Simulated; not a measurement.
# O6Ni2Cs2, a composed functional: a self-consistent calculation at fixed positions

Program: an electronic-structure code (development build), plane waves with its own PAW datasets. The cell is a known structure type with other elements put in, then strained and with its atoms displaced. It was generated, and needn't be a real material.

## Input

Lengths are in Å, energies in eV and positions fractional. Keys for the starting density, mixing and convergence are left out.

```yaml
crystal:
  lattice:
    - [3.155229, 5.203958, -0.114068]
    - [-2.927524, 5.072493, -0.068965]
    - [-0.037968, -0.088958, 4.985033]
  atoms:
    - { symbol: O, position: [0.298653, 0.848159, 0.503276] }
    - { symbol: O, position: [0.848065, 0.851608, 0.495727] }
    - { symbol: O, position: [0.845812, 0.302479, 0.506979] }
    - { symbol: Ni, position: [0.006432, 0.007679, 0.2615] }
    - { symbol: Ni, position: [0.996176, 0.998649, 0.740395] }
    - { symbol: Cs, position: [0.330506, 0.333537, 0.500176] }
    - { symbol: Cs, position: [0.667004, 0.671183, 0.005376] }
    - { symbol: O, position: [0.696366, 0.152536, 0.988436] }
    - { symbol: O, position: [0.142495, 0.147199, 0.000597] }
    - { symbol: O, position: [0.150345, 0.704856, 0.996052] }
kpoints:
  mp_grid: { grid: [4, 4, 4], shift: [0.0, 0.5, 0.5] }
magnetization:
  spin_polarized: false
scf:
  occupations: { method: cold, width: 0.1453 }
  lower_state_search: "off"
hamiltonian:
  pseudopotentials: { kind: paw }
  xc: { exchange: { slater: 0.81, rpw86: 0.19 }, correlation: pbe }
basis:
  ecutwfc: 420
```

## Result

- Free energy: -25829.2869 eV per cell, -2582.9287 eV per atom (its zero depends on the PAW datasets)
- Energy extrapolated to zero smearing: -25829.3010 eV per cell
- Valence electrons: 90
- k-points at the start of the run: 32
- Spin: not polarised

Electrons near each atom are the smooth valence density's integral over a sphere (radii in Å: O 0.95, Ni 1.38, Cs 1.40). The spheres may overlap, only waves up to 11 Å⁻¹ are summed, and the values aren't ionic charges.

| Atom | Electrons |
|---|---|
| O 1 | 5.40 |
| O 2 | 5.41 |
| O 3 | 5.41 |
| Ni 4 | 18.20 |
| Ni 5 | 18.34 |
| Cs 6 | 6.66 |
| Cs 7 | 6.67 |
| O 8 | 5.35 |
| O 9 | 5.41 |
| O 10 | 5.38 |

Long-wave Fourier components of the smooth valence density, as its integral over the cell times exp(-iG·r), in electrons:

| h k l | d, Å | Re | Im |
|---|---|---|---|
| 1 0 0 | 5.332 | 35.5 | -0.09 |
| 0 1 0 | 5.133 | 35.5 | -0.46 |
| 1 1 0 | 5.132 | 35.6 | -0.93 |
| 0 0 1 | 4.982 | -2.10 | 0.53 |
| 1 0 -1 | 3.697 | -0.78 | 0.83 |
| 1 1 -1 | 3.639 | 0.21 | -1.45 |
| 1 0 1 | 3.586 | -2.81 | 0.69 |
| 0 1 -1 | 3.586 | -1.29 | 0.57 |
| 0 1 1 | 3.565 | -1.90 | 0.84 |
| 1 1 1 | 3.514 | -3.53 | 0.07 |
| 1 -1 0 | 3.039 | 24.8 | 0.23 |
| 2 1 0 | 3.038 | 24.9 | -1.72 |
| 1 2 0 | 2.928 | 24.2 | -1.31 |
| 2 0 0 | 2.666 | 11.6 | -0.83 |

This state isn't known to be the ground state.
